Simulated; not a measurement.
# B4Au2O2F4, r2SCAN: a self-consistent calculation at fixed positions

Program: an electronic-structure code (development build), plane waves with its own PAW datasets. The cell is a stack of two films. It was generated, and needn't be a real material.

## Input

Lengths are in Å, energies in eV and positions fractional. Keys for the starting density, mixing and convergence are left out.

```yaml
crystal:
  lattice:
    - [3.299651, 0.037623, 0.049141]
    - [-0.762172, 3.009291, 0.002541]
    - [0.166267, 0.055339, 11.675642]
  atoms:
    - { symbol: B, position: [0.780042, 0.711303, 0.217885] }
    - { symbol: B, position: [0.779399, 0.195612, 0.470626] }
    - { symbol: B, position: [0.784224, 0.217293, 0.132273] }
    - { symbol: B, position: [0.782747, 0.701795, 0.387255] }
    - { symbol: Au, position: [0.288283, 0.706319, 0.041689] }
    - { symbol: Au, position: [0.296312, 0.220042, 0.296072] }
    - { symbol: O, position: [0.769048, 0.840126, 0.666516] }
    - { symbol: O, position: [0.122194, 0.516117, 0.879833] }
    - { symbol: F, position: [0.442308, 0.177721, 0.608674] }
    - { symbol: F, position: [0.785873, 0.863034, 0.826273] }
    - { symbol: F, position: [0.133401, 0.492547, 0.724815] }
    - { symbol: F, position: [0.472139, 0.192749, 0.931393] }
kpoints:
  mp_grid: { grid: [6, 6, 2], shift: [0.5, 0.0, 0.5] }
magnetization:
  spin_polarized: false
scf:
  occupations: { method: gaussian, width: 0.1081 }
  lower_state_search: "off"
hamiltonian:
  pseudopotentials: { kind: paw }
  xc: r2scan
basis:
  ecutwfc: 500
```

## Result

- Free energy: -31299.6079 eV per cell, -2608.3007 eV per atom (its zero depends on the PAW datasets)
- Energy extrapolated to zero smearing: -31299.5907 eV per cell
- Valence electrons: 90
- k-points at the start of the run: 36
- Spin: not polarised

Electrons near each atom are the smooth valence density's integral over a sphere (radii in Å: B 1.15, Au 1.40, O 0.95, F 0.96). The spheres may overlap, only waves up to 11 Å⁻¹ are summed, and the values aren't ionic charges.

| Atom | Electrons |
|---|---|
| B 1 | 3.11 |
| B 2 | 2.47 |
| B 3 | 2.91 |
| B 4 | 3.00 |
| Au 5 | 18.24 |
| Au 6 | 18.26 |
| O 7 | 5.13 |
| O 8 | 5.33 |
| F 9 | 6.55 |
| F 10 | 6.53 |
| F 11 | 6.51 |
| F 12 | 6.75 |

Long-wave Fourier components of the smooth valence density, as its integral over the cell times exp(-iG·r), in electrons:

| h k l | d, Å | Re | Im |
|---|---|---|---|
| 0 0 1 | 11.671 | 14.3 | -0.23 |
| 0 0 2 | 5.836 | -6.30 | 3.29 |
| 0 0 3 | 3.890 | 20.4 | 5.64 |
| 1 0 0 | 3.207 | -7.33 | -18.4 |
| 1 0 1 | 3.117 | -12.1 | -4.62 |
| 1 0 -1 | 3.068 | 10.2 | -14.6 |
| 0 1 0 | 3.018 | -0.65 | -2.11 |
| 0 1 1 | 2.928 | -13.9 | 11.1 |
| 0 0 4 | 2.918 | -0.15 | -12.4 |
| 0 1 -1 | 2.915 | 3.17 | 14.5 |
| 1 0 2 | 2.847 | -7.79 | -0.02 |
| 1 0 -2 | 2.775 | -7.91 | -5.44 |
| 0 1 2 | 2.690 | 7.46 | 8.46 |
| 0 1 -2 | 2.671 | -8.38 | 8.34 |

This state isn't known to be the ground state.
